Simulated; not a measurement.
# S4K2Fe2, PBE: a self-consistent calculation at fixed positions

Program: an electronic-structure code (development build), plane waves with its own PAW datasets. The cell is a known structure type with other elements put in, at an estimated volume. It was generated, and needn't be a real material.

## Input

Lengths are in Å, energies in eV and positions fractional. Keys for the starting density, mixing and convergence are left out.

```yaml
crystal:
  lattice:
    - [0.0, 0.0, 5.728962]
    - [6.630743, 0.0, 0.0]
    - [3.315371, 5.744875, -2.864481]
  atoms:
    - { symbol: S, position: [0.865, 0.085, 0.23] }
    - { symbol: S, position: [0.635, 0.915, 0.77] }
    - { symbol: S, position: [0.135, 0.315, 0.77] }
    - { symbol: S, position: [0.365, 0.685, 0.23] }
    - { symbol: K, position: [0.28, 0.72, 0.56] }
    - { symbol: K, position: [0.72, 0.28, 0.44] }
    - { symbol: Fe, position: [0.0, 0.0, 0.0] }
    - { symbol: Fe, position: [0.5, 0.0, 0.0] }
kpoints:
  mp_grid: { grid: [4, 3, 3], shift: [0.0, 0.0, 0.0] }
magnetization:
  spin_polarized: false
scf:
  occupations: { method: tetrahedron }
  lower_state_search: "off"
hamiltonian:
  pseudopotentials: { kind: paw }
  xc: pbe
basis:
  ecutwfc: 420
```

## Result

- Free energy: -15646.4399 eV per cell, -1955.8050 eV per atom (its zero depends on the PAW datasets)
- Valence electrons: 74
- k-points at the start of the run: 14
- Spin: not polarised

Electrons near each atom are the smooth valence density's integral over a sphere (radii in Å: S 1.32, K 1.40, Fe 1.40). The spheres may overlap, only waves up to 11 Å⁻¹ are summed, and the values aren't ionic charges.

| Atom | Electrons |
|---|---|
| S 1 | 5.28 |
| S 2 | 5.28 |
| S 3 | 5.28 |
| S 4 | 5.28 |
| K 5 | 8.01 |
| K 6 | 8.01 |
| Fe 7 | 15.55 |
| Fe 8 | 15.51 |

Long-wave Fourier components of the smooth valence density, as the integral over the cell of the density times exp(-iG·r), in electrons:

| h k l | d, Å | Re | Im |
|---|---|---|---|
| 0 0 1 | 5.745 | 17.5 | 0.00 |
| 0 1 0 | 5.743 | 30.4 | 0.00 |
| 0 1 1 | 5.743 | 30.4 | 0.00 |
| 1 0 0 | 5.127 | -2.61 | 0.00 |
| 1 0 -1 | 5.127 | -2.61 | 0.00 |
| 1 1 0 | 4.335 | 13.1 | 0.00 |
| 1 -1 -1 | 4.335 | 13.1 | 0.00 |
| 1 1 -1 | 3.460 | -10.6 | 12.3 |
| 1 1 1 | 3.460 | -10.6 | -12.3 |
| 1 -1 0 | 3.460 | -10.6 | 12.3 |
| 1 -1 -2 | 3.460 | -10.6 | -12.3 |
| 0 1 2 | 3.316 | 27.5 | 0.00 |
| 0 1 -1 | 3.316 | 27.5 | 0.00 |
| 0 2 1 | 3.315 | 25.1 | 0.00 |

This state isn't known to be the ground state. Spin polarisation was switched off, and a magnetic state may lie much lower.
